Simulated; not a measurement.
# Sn2Se6Lu4, a composed functional: a self-consistent calculation at fixed positions

Program: an electronic-structure code (development build), plane waves with its own PAW datasets. The cell is a slab in vacuum. It was generated, and needn't be a real material.

## Input

Lengths are in Å, energies in eV and positions fractional. Keys for the starting density, mixing and convergence are left out.

```yaml
crystal:
  lattice:
    - [7.694314, 0.0, 0.0]
    - [3.319439, -7.626434, 0.0]
    - [0.0, 0.0, 13.268508]
  atoms:
    - { symbol: Sn, position: [0.133278, 0.80443, 0.056354] }
    - { symbol: Sn, position: [0.111038, 0.13886, 0.290431] }
    - { symbol: Se, position: [0.930712, 0.481686, 0.331989] }
    - { symbol: Se, position: [0.962861, 0.1655, 0.105545] }
    - { symbol: Se, position: [0.409463, 0.590981, 0.176277] }
    - { symbol: Se, position: [0.010063, 0.927963, 0.415065] }
    - { symbol: Se, position: [0.830164, 0.742403, 0.037661] }
    - { symbol: Se, position: [0.484054, 0.058344, 0.274237] }
    - { symbol: Lu, position: [0.235768, 0.571339, 0.353469] }
    - { symbol: Lu, position: [0.536041, 0.257845, 0.116384] }
    - { symbol: Lu, position: [0.615217, 0.760746, 0.195663] }
    - { symbol: Lu, position: [0.643136, 0.07308, 0.433111] }
kpoints:
  mp_grid: { grid: [3, 3, 1], shift: [0.5, 0.5, 0.0] }
magnetization:
  spin_polarized: false
scf:
  occupations: { method: gaussian, width: 0.0502 }
  lower_state_search: "off"
hamiltonian:
  pseudopotentials: { kind: paw }
  xc:
    exchange: { pbe: { weight: 1.0, kappa: 0.867, mu: 0.126 } }
    correlation: pbe
basis:
  ecutwfc: 420
```

## Result

- Free energy: -102812.2676 eV per cell, -8567.6890 eV per atom (its zero depends on the PAW datasets)
- Energy extrapolated to zero smearing: -102812.2569 eV per cell
- Valence electrons: 224
- k-points at the start of the run: 5
- Spin: not polarised

Electrons near each atom are the smooth valence density's integral over a sphere (radii in Å: Sn 1.40, Se 1.40, Lu 1.40). The spheres may overlap, only waves up to 11 Å⁻¹ are summed, and the values aren't ionic charges.

| Atom | Electrons |
|---|---|
| Sn 1 | 12.14 |
| Sn 2 | 12.23 |
| Se 3 | 14.97 |
| Se 4 | 14.91 |
| Se 5 | 15.29 |
| Se 6 | 15.07 |
| Se 7 | 15.02 |
| Se 8 | 15.37 |
| Lu 9 | 22.70 |
| Lu 10 | 22.71 |
| Lu 11 | 23.01 |
| Lu 12 | 22.88 |

Long-wave Fourier components of the smooth valence density, as its integral over the cell times exp(-iG·r), in electrons:

| h k l | d, Å | Re | Im |
|---|---|---|---|
| 0 0 1 | 13.268 | 9.57 | -151 |
| 0 1 0 | 7.626 | 19.4 | 11.6 |
| 1 0 0 | 7.055 | -10.7 | 10.7 |
| 1 1 0 | 6.674 | 2.98 | 38.9 |
| 0 0 2 | 6.634 | -14.2 | -2.71 |
| 0 1 1 | 6.612 | -6.96 | 8.46 |
| 0 1 -1 | 6.612 | -15.2 | 13.9 |
| 1 0 1 | 6.229 | -11.4 | 28.0 |
| 1 0 -1 | 6.229 | -7.19 | -9.27 |
| 1 1 1 | 5.962 | 17.3 | -13.7 |
| 1 1 -1 | 5.962 | -2.86 | -22.5 |
| 0 1 2 | 5.005 | 21.6 | 4.19 |
| 0 1 -2 | 5.005 | 22.1 | -1.42 |
| 1 0 2 | 4.833 | 46.6 | 53.1 |

This state isn't known to be the ground state.
